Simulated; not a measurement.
# S8Au2P2, a composed functional: a self-consistent calculation at fixed positions

Program: an electronic-structure code (development build), plane waves with its own PAW datasets. The cell is disordered. It was generated, and needn't be a real material.

## Input

Lengths are in Å, energies in eV and positions fractional. Keys for the starting density, mixing and convergence are left out.

```yaml
crystal:
  lattice:
    - [6.350937, 0.832858, 0.307378]
    - [-0.058442, 7.9262, 0.344224]
    - [0.960812, 0.328794, 6.697093]
  atoms:
    - { symbol: S, position: [0.562061, 0.56839, 0.503038] }
    - { symbol: S, position: [0.948749, 0.474296, 0.74041] }
    - { symbol: S, position: [0.635502, 0.960531, 0.641451] }
    - { symbol: S, position: [0.96973, 0.065058, 0.25073] }
    - { symbol: S, position: [0.48703, 0.595034, 0.947226] }
    - { symbol: S, position: [0.076859, 0.030273, 0.662667] }
    - { symbol: Au, position: [0.324271, 0.234705, 0.915967] }
    - { symbol: Au, position: [0.554838, 0.902292, 0.194909] }
    - { symbol: S, position: [0.030869, 0.748493, 0.985953] }
    - { symbol: S, position: [0.979986, 0.435785, 0.262086] }
    - { symbol: P, position: [0.393832, 0.252199, 0.416109] }
    - { symbol: P, position: [0.13673, 0.725812, 0.419166] }
kpoints:
  mp_grid: { grid: [3, 3, 3], shift: [0.0, 0.5, 0.0] }
magnetization:
  spin_polarized: false
scf:
  occupations: { method: fermi_dirac }
  lower_state_search: "off"
hamiltonian:
  pseudopotentials: { kind: paw }
  xc: { exchange: { slater: 0.15, pbe: 0.85 }, correlation: pbe }
basis:
  ecutwfc: 420
```

## Result

- Free energy: -34823.1181 eV per cell, -2901.9265 eV per atom (its zero depends on the PAW datasets)
- Energy extrapolated to zero smearing: -34822.9100 eV per cell
- Valence electrons: 96
- k-points at the start of the run: 14
- Spin: not polarised

Electrons near each atom are the smooth valence density's integral over a sphere (radii in Å: S 1.32, Au 1.40, P 1.39). The spheres may overlap, only waves up to 11 Å⁻¹ are summed, and the values aren't ionic charges.

| Atom | Electrons |
|---|---|
| S 1 | 4.75 |
| S 2 | 4.75 |
| S 3 | 4.76 |
| S 4 | 4.78 |
| S 5 | 4.74 |
| S 6 | 4.76 |
| Au 7 | 17.42 |
| Au 8 | 17.43 |
| S 9 | 4.73 |
| S 10 | 4.77 |
| P 11 | 3.60 |
| P 12 | 3.61 |

Long-wave Fourier components of the smooth valence density, as its integral over the cell times exp(-iG·r), in electrons:

| h k l | d, Å | Re | Im |
|---|---|---|---|
| 0 1 0 | 7.854 | 11.2 | -1.70 |
| 0 0 1 | 6.629 | 11.9 | -5.92 |
| 1 0 0 | 6.253 | -13.1 | -9.49 |
| 0 1 1 | 5.245 | 14.6 | -15.5 |
| 1 1 0 | 5.176 | -25.9 | 0.07 |
| 1 0 1 | 5.038 | 1.78 | -4.35 |
| 0 1 -1 | 4.904 | -9.90 | 3.98 |
| 1 -1 0 | 4.650 | 7.37 | 4.46 |
| 1 1 1 | 4.539 | -19.6 | 8.42 |
| 1 0 -1 | 4.179 | -15.8 | -15.6 |
| 1 -1 1 | 3.994 | 20.8 | 10.7 |
| 0 2 0 | 3.927 | 0.93 | 5.27 |
| 1 1 -1 | 3.736 | -9.33 | 0.46 |
| 1 -1 -1 | 3.644 | -8.03 | -15.5 |

This state isn't known to be the ground state.
